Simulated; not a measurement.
# Y2Cl4Cu2, r2SCAN with spin-orbit coupling: a self-consistent calculation at fixed positions

Program: an electronic-structure code (development build), plane waves with its own PAW datasets. The cell is a known structure type with other elements put in, then strained and with its atoms displaced. It was generated, and needn't be a real material.

## Input

Lengths are in Å, energies in eV and positions fractional. Keys for the starting density, mixing and convergence are left out.

```yaml
crystal:
  lattice:
    - [4.020768, -0.02007, -0.012353]
    - [-0.02007, 4.013745, -0.015735]
    - [-0.031393, -0.039989, 10.312987]
  atoms:
    - { symbol: "Y", position: [0.255949, 0.255582, 0.228628] }
    - { symbol: "Y", position: [0.762679, 0.737271, 0.783099] }
    - { symbol: Cl, position: [0.709175, 0.13947, 0.000501] }
    - { symbol: Cl, position: [0.217375, 0.777205, 0.002144] }
    - { symbol: Cl, position: [0.768044, 0.688871, 0.321059] }
    - { symbol: Cl, position: [0.232069, 0.159699, 0.650583] }
    - { symbol: Cu, position: [0.746182, 0.284033, 0.479234], spin: 1, spin_axis: [-0.00304, -0.00388, 0.99999] }
    - { symbol: Cu, position: [0.138934, 0.748969, 0.509165], spin: 1, spin_axis: [-0.00304, -0.00388, 0.99999] }
kpoints:
  mp_grid: { grid: [5, 5, 2], shift: [0.5, 0.5, 0.5] }
magnetization:
  noncollinear: true
  spin_orbit: true
scf:
  occupations: { method: fermi_dirac }
hamiltonian:
  pseudopotentials: { kind: paw_fr }
  xc: r2scan
basis:
  ecutwfc: 500
```

## Result

- Free energy: -25306.3901 eV per cell, -3163.2988 eV per atom (its zero depends on the PAW datasets)
- Energy extrapolated to zero smearing: -25306.3258 eV per cell
- Valence electrons: 88
- k-points at the start of the run: 50
- Spin: spinor wavefunctions
- Total spin moment of the cell: about (0.0, 0.0, 0.0) μB

Electrons near each atom are the smooth valence density's integral over a sphere (radii in Å: Y 1.40, Cl 1.28, Cu 1.40). The spheres may overlap, only waves up to 11 Å⁻¹ are summed, and the values aren't ionic charges. The spin moments are the program's own, under a smooth weight round each atom that overlaps its neighbours', so an atom can show some of a neighbour's spin and they needn't add up to the total.

| Atom | Electrons | Spin moment (x, y, z), μB |
|---|---|---|
| Y 1 | 8.70 | 0.00, 0.00, 0.00 |
| Y 2 | 8.71 | 0.00, 0.00, -0.01 |
| Cl 3 | 6.37 | 0.00, 0.00, 0.00 |
| Cl 4 | 6.36 | 0.00, 0.00, 0.00 |
| Cl 5 | 6.34 | 0.00, 0.00, 0.00 |
| Cl 6 | 6.28 | 0.00, 0.00, 0.00 |
| Cu 7 | 18.44 | 0.00, 0.00, 0.00 |
| Cu 8 | 18.54 | 0.00, 0.00, 0.00 |

Long-wave Fourier components of the smooth valence density, as its integral over the cell times exp(-iG·r), in electrons:

| h k l | d, Å | Re | Im |
|---|---|---|---|
| 0 0 1 | 10.313 | -26.8 | -2.18 |
| 0 0 2 | 5.156 | 24.9 | 2.48 |
| 1 0 0 | 4.021 | 11.2 | 3.73 |
| 0 1 0 | 4.013 | 0.24 | 1.75 |
| 1 0 -1 | 3.754 | -8.13 | -3.86 |
| 0 1 -1 | 3.750 | 15.1 | -2.25 |
| 1 0 1 | 3.738 | -12.8 | -1.16 |
| 0 1 1 | 3.730 | -2.51 | 5.04 |
| 0 0 3 | 3.438 | -18.9 | -0.64 |
| 1 0 -2 | 3.180 | 23.7 | 3.27 |
| 0 1 -2 | 3.179 | 4.27 | 4.55 |
| 1 0 2 | 3.161 | -6.76 | 1.07 |
| 0 1 2 | 3.155 | -2.94 | -3.22 |
| 1 -1 0 | 2.855 | -15.3 | -16.0 |

This state isn't known to be the ground state.
